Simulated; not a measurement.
# Hg2In2, PBE: a self-consistent calculation at fixed positions

Program: an electronic-structure code (development build), plane waves with its own PAW datasets. The cell is strained, with displaced atoms. It was generated, and needn't be a real material.

## Input

Lengths are in Å, energies in eV and positions fractional. Keys for the starting density, mixing and convergence are left out.

```yaml
crystal:
  lattice:
    - [3.570002, 1.969891, -4.308208]
    - [-1.740977, 3.053675, 0.082987]
    - [1.723097, 1.124295, 4.323436]
  atoms:
    - { symbol: Hg, position: [0.975315, 0.062277, 0.99322] }
    - { symbol: Hg, position: [0.471033, 0.583949, 0.453688] }
    - { symbol: In, position: [0.987499, 0.490962, 0.464306] }
    - { symbol: In, position: [0.509981, 7.9e-05, 0.978622] }
kpoints:
  mp_grid: { grid: [3, 5, 4], shift: [0.5, 0.5, 0.0] }
magnetization:
  spin_polarized: false
scf:
  occupations: { method: fermi_dirac }
  lower_state_search: "off"
hamiltonian:
  pseudopotentials: { kind: paw }
  xc: pbe
basis:
  ecutwfc: 420
```

## Result

- Free energy: -38822.0981 eV per cell, -9705.5245 eV per atom (its zero depends on the PAW datasets)
- Energy extrapolated to zero smearing: -38822.0728 eV per cell
- Valence electrons: 66
- k-points at the start of the run: 31
- Spin: not polarised

Electrons near each atom are the smooth valence density's integral over a sphere (radii in Å: Hg 1.40, In 1.40). The spheres may overlap, only waves up to 11 Å⁻¹ are summed, and the values aren't ionic charges.

| Atom | Electrons |
|---|---|
| Hg 1 | 18.68 |
| Hg 2 | 18.66 |
| In 3 | 11.47 |
| In 4 | 11.48 |

Long-wave Fourier components of the smooth valence density, as its integral over the cell times exp(-iG·r), in electrons:

| h k l | d, Å | Re | Im |
|---|---|---|---|
| 1 0 0 | 5.531 | 0.06 | 1.07 |
| 0 0 1 | 4.461 | 0.81 | -4.76 |
| 1 0 -1 | 4.315 | 12.1 | 3.35 |
| 0 1 0 | 3.512 | 0.86 | 1.22 |
| 1 0 1 | 2.986 | 8.63 | 5.34 |
| 1 -1 0 | 2.979 | 5.05 | 14.9 |
| 1 1 0 | 2.951 | 8.81 | -7.59 |
| 2 0 -1 | 2.856 | -0.63 | 0.94 |
| 0 1 1 | 2.815 | 36.4 | -3.89 |
| 1 -1 -1 | 2.789 | -0.46 | 0.86 |
| 2 0 0 | 2.765 | 35.7 | 7.90 |
| 0 1 -1 | 2.707 | 31.6 | -15.1 |
| 1 1 -1 | 2.663 | 1.87 | 4.31 |
| 1 0 -2 | 2.389 | 0.67 | 4.34 |

This state isn't known to be the ground state.
